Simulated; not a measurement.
# Bi3Se3As, a composed functional: a self-consistent calculation at fixed positions

Program: an electronic-structure code (development build), plane waves with its own PAW datasets. The cell is a known structure type with other elements put in, at an estimated volume. It was generated, and needn't be a real material.

## Input

Lengths are in Å, energies in eV and positions fractional. Keys for the starting density, mixing and convergence are left out.

```yaml
crystal:
  lattice:
    - [4.984727, 2.87793, 2.388497]
    - [-4.984727, 2.87793, 2.388497]
    - [0.0, -5.75587, 2.388497]
  atoms:
    - { symbol: Bi, position: [0.2052, 0.2052, 0.5896] }
    - { symbol: Bi, position: [0.5896, 0.2052, 0.2052] }
    - { symbol: Bi, position: [0.2052, 0.5896, 0.2052] }
    - { symbol: Se, position: [0.6532, 0.6532, 0.0376] }
    - { symbol: Se, position: [0.0376, 0.6532, 0.6532] }
    - { symbol: Se, position: [0.6532, 0.0376, 0.6532] }
    - { symbol: As, position: [0.745, 0.745, 0.745] }
kpoints:
  mp_grid: { grid: [3, 3, 3], shift: [0.0, 0.0, 0.0] }
magnetization:
  spin_polarized: false
scf:
  occupations: { method: methfessel_paxton, width: 0.0704 }
  lower_state_search: "off"
hamiltonian:
  pseudopotentials: { kind: paw }
  xc:
    exchange: { pbe: { weight: 1.0, kappa: 0.811, mu: 0.2164 } }
    correlation: lyp
basis:
  ecutwfc: 420
```

## Result

- Free energy: -58380.3645 eV per cell, -8340.0521 eV per atom (its zero depends on the PAW datasets)
- Energy extrapolated to zero smearing: -58380.3637 eV per cell
- Valence electrons: 108
- k-points at the start of the run: 6
- Spin: not polarised

Electrons near each atom are the smooth valence density's integral over a sphere (radii in Å: Bi 1.40, Se 1.40, As 1.40). The spheres may overlap, only waves up to 11 Å⁻¹ are summed, and the values aren't ionic charges.

| Atom | Electrons |
|---|---|
| Bi 1 | 12.64 |
| Bi 2 | 12.64 |
| Bi 3 | 12.64 |
| Se 4 | 15.05 |
| Se 5 | 15.05 |
| Se 6 | 15.05 |
| As 7 | 14.48 |

Long-wave Fourier components of the smooth valence density, as its integral over the cell times exp(-iG·r), in electrons:

| h k l | d, Å | Re | Im |
|---|---|---|---|
| 0 0 1 | 5.514 | -6.28 | 16.1 |
| 0 1 0 | 5.514 | -6.28 | 16.1 |
| 1 0 0 | 5.514 | -6.28 | 16.1 |
| 0 1 -1 | 4.985 | 0.19 | 0.00 |
| 1 0 -1 | 4.985 | 0.19 | 0.00 |
| 1 -1 0 | 4.985 | 0.19 | 0.00 |
| 1 1 -1 | 3.698 | 9.98 | 12.1 |
| 1 -1 1 | 3.698 | 9.98 | 12.1 |
| 1 -1 -1 | 3.698 | 9.98 | -12.1 |
| 0 1 1 | 3.309 | -25.5 | 21.9 |
| 1 0 1 | 3.309 | -25.5 | 21.9 |
| 1 1 0 | 3.309 | -25.5 | 21.9 |
| 0 1 -2 | 2.970 | -4.27 | -3.74 |
| 0 2 -1 | 2.970 | -4.27 | 3.74 |

This state isn't known to be the ground state.
